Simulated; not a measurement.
# U2P4, PBEsol: a self-consistent calculation at fixed positions

Program: an electronic-structure code (development build), plane waves with its own PAW datasets. The cell matches entry 1538159 of the Crystallography Open Database, at 1.009 times its volume per atom.

## Input

Lengths are in Å, energies in eV and positions fractional. Keys for the starting density, mixing and convergence are left out.

```yaml
crystal:
  lattice:
    - [3.81172736, 0.0, 0.0]
    - [0.0, 3.81172736, 0.0]
    - [0.0, 0.0, 7.78595468]
  atoms:
    - { symbol: U, position: [0.0, 0.5, 0.28], spin: 2, spin_axis: [1.0, 0.0, 0.0] }
    - { symbol: U, position: [0.5, 0.0, 0.72], spin: 2, spin_axis: [-0.5, 0.86602, 0.0] }
    - { symbol: P, position: [0.0, 0.5, 0.644] }
    - { symbol: P, position: [0.5, 0.0, 0.356] }
    - { symbol: P, position: [0.0, 0.0, 0.0] }
    - { symbol: P, position: [0.5, 0.5, 0.0] }
kpoints:
  mp_grid: { grid: [5, 5, 3], shift: [0.5, 0.5, 0.0] }
magnetization:
  noncollinear: true
  spin_orbit: false
scf:
  occupations: { method: fermi_dirac }
hamiltonian:
  pseudopotentials: { kind: paw }
  xc: pbesol
basis:
  ecutwfc: 420
```

## Result

- Free energy: -30777.3014 eV per cell, -5129.5502 eV per atom (its zero depends on the PAW datasets)
- Energy extrapolated to zero smearing: -30777.1363 eV per cell
- Valence electrons: 48
- k-points at the start of the run: 12
- Spin: spinor wavefunctions
- Total spin moment of the cell: about (0.0, 0.0, 0.0) μB

Electrons near each atom are the smooth valence density's integral over a sphere (radii in Å: U 1.40, P 1.39). The spheres may overlap, only waves up to 11 Å⁻¹ are summed, and the values aren't ionic charges. The spin moments are the program's own, under a smooth weight round each atom that overlaps its neighbours', so an atom can show some of a neighbour's spin and they needn't add up to the total.

| Atom | Electrons | Spin moment (x, y, z), μB |
|---|---|---|
| U 1 | 10.99 | 0.80, -0.45, 0.00 |
| U 2 | 10.99 | -0.79, 0.47, 0.00 |
| P 3 | 4.72 | 0.01, -0.01, 0.00 |
| P 4 | 4.72 | -0.01, 0.01, 0.00 |
| P 5 | 4.51 | 0.00, 0.00, 0.00 |
| P 6 | 4.51 | 0.00, 0.00, 0.00 |

Long-wave Fourier components of the smooth valence density, as the integral over the cell of the density times exp(-iG·r), in electrons:

| h k l | d, Å | Re | Im |
|---|---|---|---|
| 0 0 1 | 7.786 | -1.25 | 0.00 |
| 0 0 2 | 3.893 | -10.4 | 0.00 |
| 0 1 1 | 3.424 | 0.00 | 9.38 |
| 0 1 -1 | 3.424 | 0.00 | -9.38 |
| 1 0 1 | 3.424 | 0.00 | -9.38 |
| 1 0 -1 | 3.424 | 0.00 | 9.38 |
| 0 1 2 | 2.724 | 0.00 | -0.51 |
| 0 1 -2 | 2.724 | 0.00 | 0.51 |
| 1 0 2 | 2.724 | 0.00 | 0.51 |
| 1 0 -2 | 2.724 | 0.00 | -0.51 |
| 1 1 0 | 2.695 | -8.81 | 0.00 |
| 1 -1 0 | 2.695 | -8.81 | 0.00 |
| 0 0 3 | 2.595 | 8.82 | 0.00 |
| 1 1 1 | 2.547 | 5.09 | 0.00 |

A later search on this cell and these settings reached a state 3.6 meV per atom lower, so the state above isn't the ground state. An open f shell has many self-consistent states, and a run often ends in a higher one.
